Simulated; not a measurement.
# SrTiO3, HSE06: a self-consistent calculation at fixed positions

Program: an electronic-structure code (development build), plane waves with its own PAW datasets. The cell is strained, with displaced atoms. It was generated, and needn't be a real material.

## Input

Lengths are in Å, energies in eV and positions fractional. Keys for the starting density, mixing and convergence are left out.

```yaml
crystal:
  lattice:
    - [3.919013, -0.067702, 0.022134]
    - [-0.067702, 3.934494, -0.020338]
    - [0.022134, -0.020338, 3.909271]
  atoms:
    - { symbol: Sr, position: [0.475809, 0.508425, 0.495993] }
    - { symbol: Ti, position: [0.00211, 0.001597, 0.989535], spin: 1.0 }
    - { symbol: O, position: [0.512875, 0.003325, 0.020852] }
    - { symbol: O, position: [0.992899, 0.502846, 0.962157] }
    - { symbol: O, position: [0.990085, 0.002246, 0.531106] }
kpoints:
  mp_grid: { grid: [3, 3, 3], shift: [0, 0, 0] }
magnetization:
  spin_polarized: true
scf:
  occupations: { method: fermi_dirac }
hamiltonian:
  pseudopotentials: { kind: paw }
  xc: hse06
basis:
  ecutwfc: 420
```

## Result

The hybrid ran on the mesh above. Its free energy and density were then corrected to a 5×5×5 mesh, by adding the change that a PBE run showed between the two meshes.

- Free energy: -7755.9205 eV per cell, -1551.1841 eV per atom (its zero depends on the PAW datasets)
- Valence electrons: 40
- k-points at the start of the run: 14
- Spin: collinear, with every site's spin moment under 0.01 μB

Electrons near each atom are the smooth valence density's integral over a sphere (radii in Å: Sr 1.40, Ti 1.40, O 0.95). The spheres may overlap, only waves up to 11 Å⁻¹ are summed, and the values aren't ionic charges.

| Atom | Electrons |
|---|---|
| Sr 1 | 8.04 |
| Ti 2 | 12.08 |
| O 3 | 5.78 |
| O 4 | 5.77 |
| O 5 | 5.80 |

Long-wave Fourier components of the smooth valence density, as its integral over the cell times exp(-iG·r), in electrons:

| h k l | d, Å | Re | Im |
|---|---|---|---|
| 0 1 0 | 3.933 | 7.60 | 0.15 |
| 1 0 0 | 3.917 | 7.65 | -0.05 |
| 0 0 1 | 3.909 | 7.51 | 1.99 |
| 1 -1 0 | 2.824 | 6.56 | 1.18 |
| 0 1 -1 | 2.786 | 6.71 | -0.06 |
| 1 0 1 | 2.782 | 6.44 | 3.83 |
| 0 1 1 | 2.759 | 6.62 | -0.42 |
| 1 0 -1 | 2.752 | 6.47 | -2.16 |
| 1 1 0 | 2.729 | 6.39 | 0.79 |
| 1 -1 1 | 2.306 | -8.20 | -0.29 |
| 1 -1 -1 | 2.273 | -8.11 | -1.54 |
| 1 1 1 | 2.238 | -7.87 | 0.30 |
| 1 1 -1 | 2.237 | -7.96 | -0.93 |
| 0 2 0 | 1.966 | 15.8 | -0.64 |

This state isn't known to be the ground state. A hybrid can settle in a wrong state on a partly filled d or f shell, so these values are doubtful.
